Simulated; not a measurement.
# Ca7Au8Bi8, r2SCAN: a self-consistent calculation at fixed positions

Program: an electronic-structure code (development build), plane waves with its own PAW datasets. The cell is a crystal's, with a point defect. It was generated, and needn't be a real material.

## Input

Lengths are in Å, energies in eV and positions fractional. Keys for the starting density, mixing and convergence are left out.

```yaml
crystal:
  lattice:
    - [-0.016808, 6.864304, 6.881558]
    - [6.82557, 0.040201, 6.824549]
    - [6.866684, 6.848409, -0.000913]
  atoms:
    - { symbol: Ca, position: [0.992276, 0.003711, 0.992142] }
    - { symbol: Ca, position: [0.000602, 0.001911, 0.50003] }
    - { symbol: Ca, position: [0.001143, 0.492151, 0.00611] }
    - { symbol: Ca, position: [0.007827, 0.501173, 0.499397] }
    - { symbol: Ca, position: [0.489648, 0.009302, 0.492957] }
    - { symbol: Ca, position: [0.496911, 0.501421, 0.005424] }
    - { symbol: Ca, position: [0.515955, 0.49309, 0.496911] }
    - { symbol: Au, position: [0.114399, 0.130079, 0.124103] }
    - { symbol: Au, position: [0.138141, 0.113725, 0.634358] }
    - { symbol: Au, position: [0.12144, 0.625965, 0.116393] }
    - { symbol: Au, position: [0.129907, 0.619026, 0.626998] }
    - { symbol: Au, position: [0.632733, 0.124545, 0.125653] }
    - { symbol: Au, position: [0.614534, 0.120729, 0.632367] }
    - { symbol: Au, position: [0.623979, 0.63037, 0.123902] }
    - { symbol: Au, position: [0.619984, 0.625065, 0.637206] }
    - { symbol: Bi, position: [0.230701, 0.255967, 0.246229] }
    - { symbol: Bi, position: [0.245034, 0.262622, 0.740349] }
    - { symbol: Bi, position: [0.234037, 0.751409, 0.259825] }
    - { symbol: Bi, position: [0.2564, 0.746669, 0.745826] }
    - { symbol: Bi, position: [0.765211, 0.250141, 0.243448] }
    - { symbol: Bi, position: [0.738323, 0.244732, 0.765263] }
    - { symbol: Bi, position: [0.75318, 0.736813, 0.254055] }
    - { symbol: Bi, position: [0.746294, 0.751913, 0.752429] }
kpoints:
  mp_grid: { grid: [3, 3, 3], shift: [0.0, 0.5, 0.5] }
magnetization:
  spin_polarized: false
scf:
  occupations: { method: methfessel_paxton, width: 0.2617 }
  lower_state_search: "off"
hamiltonian:
  pseudopotentials: { kind: paw }
  xc: r2scan
basis:
  ecutwfc: 500
```

## Result

- Free energy: -217363.8899 eV per cell, -9450.6039 eV per atom (its zero depends on the PAW datasets)
- Energy extrapolated to zero smearing: -217363.8933 eV per cell
- Valence electrons: 342
- k-points at the start of the run: 14
- Spin: not polarised

Electrons near each atom are the smooth valence density's integral over a sphere (radii in Å: Ca 1.40, Au 1.40, Bi 1.40). The spheres may overlap, only waves up to 11 Å⁻¹ are summed, and the values aren't ionic charges.

| Atom | Electrons |
|---|---|
| Ca 1 | 8.49 |
| Ca 2 | 8.44 |
| Ca 3 | 8.51 |
| Ca 4 | 8.46 |
| Ca 5 | 8.47 |
| Ca 6 | 8.46 |
| Ca 7 | 8.46 |
| Au 8 | 17.94 |
| Au 9 | 17.96 |
| Au 10 | 17.96 |
| Au 11 | 17.97 |
| Au 12 | 17.90 |
| Au 13 | 17.88 |
| Au 14 | 17.88 |
| Au 15 | 17.94 |
| Bi 16 | 12.90 |
| Bi 17 | 12.92 |
| Bi 18 | 12.88 |
| Bi 19 | 12.92 |
| Bi 20 | 12.92 |
| Bi 21 | 12.88 |
| Bi 22 | 12.89 |
| Bi 23 | 12.88 |

Long-wave Fourier components of the smooth valence density, as the integral over the cell of the density times exp(-iG·r), in electrons:

| h k l | d, Å | Re | Im |
|---|---|---|---|
| 1 0 0 | 7.942 | 11.0 | -0.81 |
| 0 0 1 | 7.917 | -5.55 | 2.26 |
| 1 1 1 | 7.916 | 8.28 | -1.18 |
| 0 1 0 | 7.854 | -10.2 | -0.61 |
| 0 1 1 | 6.854 | -10.1 | -0.57 |
| 1 1 0 | 6.853 | 7.63 | -0.68 |
| 1 0 1 | 6.836 | 14.4 | -1.34 |
| 1 0 -1 | 4.867 | 7.04 | 12.7 |
| 2 1 1 | 4.860 | -8.05 | -2.70 |
| 1 1 2 | 4.849 | 7.49 | 7.78 |
| 1 -1 0 | 4.832 | 7.08 | 2.99 |
| 1 2 1 | 4.826 | 7.67 | 0.11 |
| 0 1 -1 | 4.820 | -7.05 | -3.44 |
| 2 1 0 | 4.149 | -6.12 | 2.05 |

This state isn't known to be the ground state.
